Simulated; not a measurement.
# Ba8O8, PBE +U: a self-consistent calculation at fixed positions

Program: an electronic-structure code (development build), plane waves with its own PAW datasets. The cell is a crystal's, with a point defect. It was generated, and needn't be a real material.

## Input

Lengths are in Å, energies in eV and positions fractional. Keys for the starting density, mixing and convergence are left out.

```yaml
crystal:
  lattice:
    - [0.0, 5.49659972, 5.49659972]
    - [5.49659972, 0.0, 5.49659972]
    - [5.49659972, 5.49659972, 0.0]
  atoms:
    - { symbol: Ba, position: [0.0, 0.0, 0.0] }
    - { symbol: Ba, position: [0.01151256, 0.01151256, 0.48848744] }
    - { symbol: Ba, position: [0.01151256, 0.48848744, 0.01151256] }
    - { symbol: Ba, position: [0.01151256, 0.48848744, 0.48848744] }
    - { symbol: Ba, position: [0.48848744, 0.01151256, 0.01151256] }
    - { symbol: Ba, position: [0.48848744, 0.01151256, 0.48848744] }
    - { symbol: Ba, position: [0.48848744, 0.48848744, 0.01151256] }
    - { symbol: Ba, position: [0.5, 0.5, 0.5] }
    - { symbol: O, position: [0.25, 0.25, 0.25] }
    - { symbol: O, position: [0.25, 0.25, 0.75] }
    - { symbol: O, position: [0.25, 0.75, 0.25] }
    - { symbol: O, position: [0.25, 0.75, 0.75] }
    - { symbol: O, position: [0.75, 0.25, 0.25] }
    - { symbol: O, position: [0.75, 0.25, 0.75] }
    - { symbol: O, position: [0.75, 0.75, 0.25] }
    - { symbol: O, position: [0.75, 0.75, 0.75], spin: 1.0 }
kpoints:
  mp_grid: { grid: [3, 3, 3], shift: [0.0, 0.0, 0.0] }
magnetization:
  spin_polarized: true
scf:
  occupations: { method: gaussian, width: 0.0262 }
hamiltonian:
  pseudopotentials: { kind: paw }
  xc: pbe
  hubbard:
    projectors: all-electron-ortho-atomic
    sites: [{ species: O, l: p, u_eff: 8.36 }]
basis:
  ecutwfc: 420
total_charge: 1
```

## Result

- Free energy: -52149.4756 eV per cell, -3259.3422 eV per atom (its zero depends on the PAW datasets)
- Energy extrapolated to zero smearing: -52149.4756 eV per cell
- Valence electrons: 127
- k-points at the start of the run: 14 (the crystal's symmetry wasn't imposed)
- Spin: collinear
- Total spin moment of the cell: about 1.0 μB

Electrons near each atom are the smooth valence density's integral over a sphere (radii in Å: Ba 1.40, O 0.95). The spheres may overlap, only waves up to 11 Å⁻¹ are summed, and the values aren't ionic charges. The spin moments are the program's own, from other spheres that don't overlap.

| Atom | Electrons | Spin moment, μB |
|---|---|---|
| Ba 1 | 7.38 | 0.00 |
| Ba 2 | 7.39 | 0.00 |
| Ba 3 | 7.38 | 0.01 |
| Ba 4 | 7.38 | 0.01 |
| Ba 5 | 7.38 | 0.01 |
| Ba 6 | 7.38 | 0.01 |
| Ba 7 | 7.39 | 0.00 |
| Ba 8 | 7.38 | 0.00 |
| O 9 | 5.77 | 0.01 |
| O 10 | 5.70 | 0.00 |
| O 11 | 5.70 | 0.00 |
| O 12 | 5.70 | 0.00 |
| O 13 | 5.70 | 0.00 |
| O 14 | 5.70 | 0.00 |
| O 15 | 5.70 | 0.00 |
| O 16 | 5.44 | 0.92 |

Long-wave Fourier components of the smooth valence density, as its integral over the cell times exp(-iG·r), in electrons:

| h k l | d, Å | Re | Im |
|---|---|---|---|
| 0 1 0 | 6.347 | 0.00 | -3.46 |
| 1 0 0 | 6.347 | 0.00 | -3.46 |
| 0 0 1 | 6.347 | 0.00 | -3.50 |
| 1 1 1 | 6.347 | 0.00 | 3.50 |
| 0 1 1 | 5.497 | 0.32 | 0.00 |
| 1 0 1 | 5.497 | 0.32 | 0.00 |
| 1 1 0 | 5.497 | 0.39 | 0.00 |
| 0 1 -1 | 3.887 | -0.14 | 0.00 |
| 1 0 -1 | 3.887 | -0.14 | 0.00 |
| 1 1 2 | 3.887 | -0.19 | 0.00 |
| 1 2 1 | 3.887 | -0.14 | 0.00 |
| 1 -1 0 | 3.887 | 0.03 | 0.00 |
| 2 1 1 | 3.887 | -0.14 | 0.00 |
| 0 2 1 | 3.315 | 0.00 | -0.40 |

This state isn't known to be the ground state.
